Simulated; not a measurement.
# ErO6Ba2Ru, a composed functional: a self-consistent calculation at fixed positions

Program: an electronic-structure code (development build), plane waves with its own PAW datasets. The cell is a known structure type with other elements put in, then strained and with its atoms displaced. It was generated, and needn't be a real material.

## Input

Lengths are in Å, energies in eV and positions fractional. Keys for the starting density, mixing and convergence are left out.

```yaml
crystal:
  lattice:
    - [2.96221, 3.067383, 4.274903]
    - [2.959958, -2.988377, 4.237392]
    - [5.984751, 0.005372, -0.009747]
  atoms:
    - { symbol: Er, position: [0.482454, 0.515585, 0.008738] }
    - { symbol: O, position: [0.223114, 0.724357, 0.282555] }
    - { symbol: O, position: [0.8026, 0.253831, 0.722481] }
    - { symbol: O, position: [0.831743, 0.250371, 0.247471] }
    - { symbol: O, position: [0.217359, 0.721249, 0.819138] }
    - { symbol: Ba, position: [0.791652, 0.732618, 0.240399] }
    - { symbol: Ba, position: [0.209489, 0.238169, 0.78497] }
    - { symbol: Ru, position: [0.042352, 0.962023, 0.494033] }
    - { symbol: O, position: [0.26958, 0.190777, 0.262084] }
    - { symbol: O, position: [0.749876, 0.836772, 0.699775] }
kpoints:
  mp_grid: { grid: [4, 4, 4], shift: [0.0, 0.5, 0.5] }
magnetization:
  spin_polarized: false
scf:
  occupations: { method: cold, width: 0.0281 }
  lower_state_search: "off"
hamiltonian:
  pseudopotentials: { kind: paw }
  xc:
    exchange: { pbe: { weight: 1.0, kappa: 0.515, mu: 0.1557 } }
    correlation: pbe
basis:
  ecutwfc: 420
```

## Result

- Free energy: -32959.2062 eV per cell, -3295.9206 eV per atom (its zero depends on the PAW datasets)
- Energy extrapolated to zero smearing: -32959.2093 eV per cell
- Valence electrons: 94
- k-points at the start of the run: 32
- Spin: not polarised

Electrons near each atom are the smooth valence density's integral over a sphere (radii in Å: Er 1.40, O 0.95, Ba 1.40, Ru 1.40). The spheres may overlap, only waves up to 11 Å⁻¹ are summed, and the values aren't ionic charges.

| Atom | Electrons |
|---|---|
| Er 1 | 20.42 |
| O 2 | 5.69 |
| O 3 | 5.54 |
| O 4 | 5.59 |
| O 5 | 5.68 |
| Ba 6 | 7.37 |
| Ba 7 | 7.39 |
| Ru 8 | 15.69 |
| O 9 | 5.60 |
| O 10 | 5.62 |

Long-wave Fourier components of the smooth valence density, as its integral over the cell times exp(-iG·r), in electrons:

| h k l | d, Å | Re | Im |
|---|---|---|---|
| 1 0 0 | 4.971 | 3.31 | -6.10 |
| 0 0 1 | 4.918 | 5.51 | -2.30 |
| 0 1 0 | 4.902 | -3.20 | 4.05 |
| 1 1 1 | 4.877 | 3.93 | -0.11 |
| 1 1 0 | 4.261 | 28.4 | -0.38 |
| 1 0 1 | 4.259 | -28.7 | -2.50 |
| 0 1 1 | 4.253 | -27.6 | 0.99 |
| 1 0 -1 | 3.036 | -20.5 | -2.65 |
| 1 -1 0 | 3.028 | 19.7 | 1.42 |
| 2 1 1 | 3.018 | -22.7 | -1.63 |
| 0 1 -1 | 3.006 | -24.0 | -2.09 |
| 1 1 2 | 2.992 | 22.5 | 3.96 |
| 1 2 1 | 2.985 | -22.8 | 0.16 |
| 1 -1 -1 | 2.587 | 9.07 | 7.17 |

This state isn't known to be the ground state.
